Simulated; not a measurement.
# SeCs2Cl6, r2SCAN: a self-consistent calculation at fixed positions

Program: an electronic-structure code (development build), plane waves with its own PAW datasets. The cell is a known structure type with other elements put in, then strained and with its atoms displaced. It was generated, and needn't be a real material.

## Input

Lengths are in Å, energies in eV and positions fractional. Keys for the starting density, mixing and convergence are left out.

```yaml
crystal:
  lattice:
    - [-0.040946, 5.020608, 5.220875]
    - [5.373933, -0.182837, 5.362766]
    - [5.3845, 5.173066, -0.193404]
  atoms:
    - { symbol: Se, position: [0.007804, 0.998339, 0.998021] }
    - { symbol: Cs, position: [0.252787, 0.254416, 0.253519] }
    - { symbol: Cs, position: [0.755379, 0.746297, 0.745414] }
    - { symbol: Cl, position: [0.767066, 0.231207, 0.239225] }
    - { symbol: Cl, position: [0.238072, 0.768998, 0.228641] }
    - { symbol: Cl, position: [0.235333, 0.76159, 0.769631] }
    - { symbol: Cl, position: [0.769575, 0.231139, 0.76967] }
    - { symbol: Cl, position: [0.232514, 0.233913, 0.761185] }
    - { symbol: Cl, position: [0.764164, 0.76332, 0.235575] }
kpoints:
  mp_grid: { grid: [3, 3, 3], shift: [0.5, 0.5, 0.0] }
magnetization:
  spin_polarized: false
scf:
  occupations: { method: fermi_dirac }
  lower_state_search: "off"
hamiltonian:
  pseudopotentials: { kind: paw }
  xc: r2scan
basis:
  ecutwfc: 500
```

## Result

- Free energy: -23363.0994 eV per cell, -2595.8999 eV per atom (its zero depends on the PAW datasets)
- Energy extrapolated to zero smearing: -23363.0994 eV per cell
- Valence electrons: 76
- k-points at the start of the run: 14
- Spin: not polarised

Electrons near each atom are the smooth valence density's integral over a sphere (radii in Å: Se 1.40, Cs 1.40, Cl 1.28). The spheres may overlap, only waves up to 11 Å⁻¹ are summed, and the values aren't ionic charges.

| Atom | Electrons |
|---|---|
| Se 1 | 14.62 |
| Cs 2 | 6.67 |
| Cs 3 | 6.67 |
| Cl 4 | 6.13 |
| Cl 5 | 6.17 |
| Cl 6 | 6.14 |
| Cl 7 | 6.17 |
| Cl 8 | 6.14 |
| Cl 9 | 6.13 |

Long-wave Fourier components of the smooth valence density, as the integral over the cell of the density times exp(-iG·r), in electrons:

| h k l | d, Å | Re | Im |
|---|---|---|---|
| 0 0 1 | 6.283 | 17.5 | 0.12 |
| 0 1 0 | 6.269 | 17.5 | 0.18 |
| 1 0 0 | 6.043 | 17.7 | -0.65 |
| 1 1 1 | 5.982 | 18.2 | -0.34 |
| 0 1 1 | 5.399 | 13.0 | 0.63 |
| 1 1 0 | 5.380 | 13.0 | -0.51 |
| 1 0 1 | 5.181 | 13.1 | -0.19 |
| 0 1 -1 | 3.856 | 12.0 | 0.46 |
| 1 0 -1 | 3.830 | 11.8 | -1.45 |
| 1 2 1 | 3.792 | 11.8 | -1.03 |
| 1 -1 0 | 3.750 | 11.8 | -0.42 |
| 1 1 2 | 3.727 | 11.7 | 0.49 |
| 2 1 1 | 3.619 | 11.5 | -1.44 |
| 1 1 -1 | 3.300 | 11.0 | -0.59 |

This state isn't known to be the ground state.
